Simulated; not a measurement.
# F6Rb2KCr, revPBE: a self-consistent calculation at fixed positions

Program: an electronic-structure code (development build), plane waves with its own PAW datasets. The cell matches entry 1532268 of the Crystallography Open Database, at 1.050 times its volume per atom.

## Input

Lengths are in Å, energies in eV and positions fractional. Keys for the starting density, mixing and convergence are left out.

```yaml
crystal:
  lattice:
    - [0.0, 4.480702, 4.480702]
    - [4.480702, 0.0, 4.480702]
    - [4.480702, 4.480702, 0.0]
  atoms:
    - { symbol: F, position: [0.78, 0.22, 0.22] }
    - { symbol: F, position: [0.22, 0.78, 0.22] }
    - { symbol: F, position: [0.22, 0.78, 0.78] }
    - { symbol: F, position: [0.78, 0.22, 0.78] }
    - { symbol: F, position: [0.22, 0.22, 0.78] }
    - { symbol: F, position: [0.78, 0.78, 0.22] }
    - { symbol: Rb, position: [0.25, 0.25, 0.25] }
    - { symbol: Rb, position: [0.75, 0.75, 0.75] }
    - { symbol: K, position: [0.5, 0.5, 0.5] }
    - { symbol: Cr, position: [0.0, 0.0, 0.0] }
kpoints:
  mp_grid: { grid: [4, 4, 4], shift: [0.0, 0.0, 0.0] }
magnetization:
  spin_polarized: false
scf:
  occupations: { method: tetrahedron }
  lower_state_search: "off"
hamiltonian:
  pseudopotentials: { kind: paw }
  xc: revpbe
basis:
  ecutwfc: 420
```

## Result

- Free energy: -16334.4632 eV per cell, -1633.4463 eV per atom (its zero depends on the PAW datasets)
- Valence electrons: 83
- k-points at the start of the run: 8
- Spin: not polarised

Electrons near each atom are the smooth valence density's integral over a sphere (radii in Å: F 0.96, Rb 1.40, K 1.40, Cr 1.40). The spheres may overlap, only waves up to 11 Å⁻¹ are summed, and the values aren't ionic charges.

| Atom | Electrons |
|---|---|
| F 1 | 6.71 |
| F 2 | 6.71 |
| F 3 | 6.71 |
| F 4 | 6.71 |
| F 5 | 6.71 |
| F 6 | 6.71 |
| Rb 7 | 7.45 |
| Rb 8 | 7.45 |
| K 9 | 7.94 |
| Cr 10 | 13.84 |

Long-wave Fourier components of the smooth valence density, as its integral over the cell times exp(-iG·r), in electrons:

| h k l | d, Å | Re | Im |
|---|---|---|---|
| 0 0 1 | 5.174 | 12.0 | 0.00 |
| 0 1 0 | 5.174 | 12.0 | 0.00 |
| 1 0 0 | 5.174 | 12.0 | 0.00 |
| 1 1 1 | 5.174 | 12.0 | 0.00 |
| 0 1 1 | 4.481 | 19.4 | 0.00 |
| 1 0 1 | 4.481 | 19.4 | 0.00 |
| 1 1 0 | 4.481 | 19.4 | 0.00 |
| 0 1 -1 | 3.168 | 14.0 | 0.00 |
| 1 0 -1 | 3.168 | 14.0 | 0.00 |
| 1 1 2 | 3.168 | 14.0 | 0.00 |
| 1 -1 0 | 3.168 | 14.0 | 0.00 |
| 1 2 1 | 3.168 | 14.0 | 0.00 |
| 2 1 1 | 3.168 | 14.0 | 0.00 |
| 0 1 2 | 2.702 | 2.32 | 0.00 |

This state isn't known to be the ground state.
